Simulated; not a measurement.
# Cl12H12Ca12, r2SCAN: a self-consistent calculation at fixed positions

Program: an electronic-structure code (development build), plane waves with its own PAW datasets. The cell is a slab in vacuum. It was generated, and needn't be a real material.

## Input

Lengths are in Å, energies in eV and positions fractional. Keys for the starting density, mixing and convergence are left out.

```yaml
crystal:
  lattice:
    - [3.750069, 0.0, 0.0]
    - [0.147763, -6.579469, 0.0]
    - [0.0, 0.0, 30.938958]
  atoms:
    - { symbol: Cl, position: [0.216408, 0.650232, 0.088066] }
    - { symbol: Cl, position: [0.289037, 0.633101, 0.211295] }
    - { symbol: Cl, position: [0.31868, 0.71472, 0.332466] }
    - { symbol: Cl, position: [0.266574, 0.700543, 0.446866] }
    - { symbol: Cl, position: [0.303378, 0.682379, 0.569067] }
    - { symbol: Cl, position: [0.27746, 0.68243, 0.697121] }
    - { symbol: Cl, position: [0.75929, 0.349112, 0.033966] }
    - { symbol: Cl, position: [0.749549, 0.379277, 0.150083] }
    - { symbol: Cl, position: [0.819581, 0.365935, 0.271677] }
    - { symbol: Cl, position: [0.778412, 0.363722, 0.393732] }
    - { symbol: Cl, position: [0.778359, 0.3863, 0.516101] }
    - { symbol: Cl, position: [0.827852, 0.426803, 0.633767] }
    - { symbol: H, position: [0.802397, 0.007445, 0.091743] }
    - { symbol: H, position: [0.706246, 0.002194, 0.216013] }
    - { symbol: H, position: [0.775117, 0.029107, 0.330481] }
    - { symbol: H, position: [0.784322, 0.982808, 0.452044] }
    - { symbol: H, position: [0.772245, 0.057499, 0.576701] }
    - { symbol: H, position: [0.748869, 0.061921, 0.704456] }
    - { symbol: H, position: [0.250637, 0.981429, 0.028951] }
    - { symbol: H, position: [0.231251, 0.992515, 0.149196] }
    - { symbol: H, position: [0.304289, 0.031303, 0.270902] }
    - { symbol: H, position: [0.271652, 0.057646, 0.390869] }
    - { symbol: H, position: [0.256366, 0.052868, 0.516271] }
    - { symbol: H, position: [0.279735, 0.069633, 0.627068] }
    - { symbol: Ca, position: [0.273923, 0.196523, 0.09278] }
    - { symbol: Ca, position: [0.288543, 0.225401, 0.210887] }
    - { symbol: Ca, position: [0.301357, 0.220488, 0.329297] }
    - { symbol: Ca, position: [0.217348, 0.25266, 0.453598] }
    - { symbol: Ca, position: [0.320653, 0.237757, 0.568217] }
    - { symbol: Ca, position: [0.387963, 0.261376, 0.697682] }
    - { symbol: Ca, position: [0.761131, 0.803095, 0.029134] }
    - { symbol: Ca, position: [0.765968, 0.814987, 0.149629] }
    - { symbol: Ca, position: [0.779354, 0.822235, 0.271351] }
    - { symbol: Ca, position: [0.685256, 0.816661, 0.393827] }
    - { symbol: Ca, position: [0.752744, 0.853446, 0.514314] }
    - { symbol: Ca, position: [0.813921, 0.836927, 0.642614] }
kpoints:
  mp_grid: { grid: [5, 3, 1], shift: [0.5, 0.5, 0.0] }
magnetization:
  spin_polarized: false
scf:
  occupations: { method: fermi_dirac }
  lower_state_search: "off"
hamiltonian:
  pseudopotentials: { kind: paw }
  xc: r2scan
basis:
  ecutwfc: 500
```

## Result

- Free energy: -35109.7989 eV per cell, -975.2722 eV per atom (its zero depends on the PAW datasets)
- Energy extrapolated to zero smearing: -35109.7989 eV per cell
- Valence electrons: 216
- k-points at the start of the run: 8
- Spin: not polarised

Electrons near each atom are the smooth valence density's integral over a sphere (radii in Å: Cl 1.28, H 0.66, Ca 1.40). The spheres may overlap, only waves up to 11 Å⁻¹ are summed, and the values aren't ionic charges.

| Atom | Electrons |
|---|---|
| Cl 1 | 6.32 |
| Cl 2 | 6.32 |
| Cl 3 | 6.36 |
| Cl 4 | 6.36 |
| Cl 5 | 6.31 |
| Cl 6 | 6.29 |
| Cl 7 | 6.26 |
| Cl 8 | 6.33 |
| Cl 9 | 6.33 |
| Cl 10 | 6.33 |
| Cl 11 | 6.35 |
| Cl 12 | 6.30 |
| H 13 | 0.70 |
| H 14 | 0.70 |
| H 15 | 0.70 |
| H 16 | 0.70 |
| H 17 | 0.69 |
| H 18 | 0.69 |
| H 19 | 0.67 |
| H 20 | 0.70 |
| H 21 | 0.70 |
| H 22 | 0.69 |
| H 23 | 0.72 |
| H 24 | 0.66 |
| Ca 25 | 8.46 |
| Ca 26 | 8.50 |
| Ca 27 | 8.50 |
| Ca 28 | 8.46 |
| Ca 29 | 8.60 |
| Ca 30 | 8.43 |
| Ca 31 | 8.39 |
| Ca 32 | 8.47 |
| Ca 33 | 8.49 |
| Ca 34 | 8.66 |
| Ca 35 | 8.48 |
| Ca 36 | 8.41 |

Long-wave Fourier components of the smooth valence density, as the integral over the cell of the density times exp(-iG·r), in electrons:

| h k l | d, Å | Re | Im |
|---|---|---|---|
| 0 0 1 | 30.939 | -46.1 | -55.1 |
| 0 0 2 | 15.470 | 6.60 | -45.4 |
| 0 0 3 | 10.313 | 12.9 | -10.9 |
| 0 0 4 | 7.735 | -4.23 | -2.36 |
| 0 1 0 | 6.580 | -1.68 | 0.29 |
| 0 1 1 | 6.436 | 0.36 | -0.57 |
| 0 1 -1 | 6.436 | -0.13 | 4.12 |
| 0 0 5 | 6.188 | -10.3 | -14.3 |
| 0 1 2 | 6.055 | 0.80 | 6.16 |
| 0 1 -2 | 6.055 | 2.67 | -1.22 |
| 0 1 3 | 5.547 | 1.54 | 4.13 |
| 0 1 -3 | 5.547 | -0.40 | 4.58 |
| 0 0 6 | 5.157 | 4.77 | -16.5 |
| 0 1 4 | 5.012 | -0.90 | -6.57 |

This state isn't known to be the ground state.
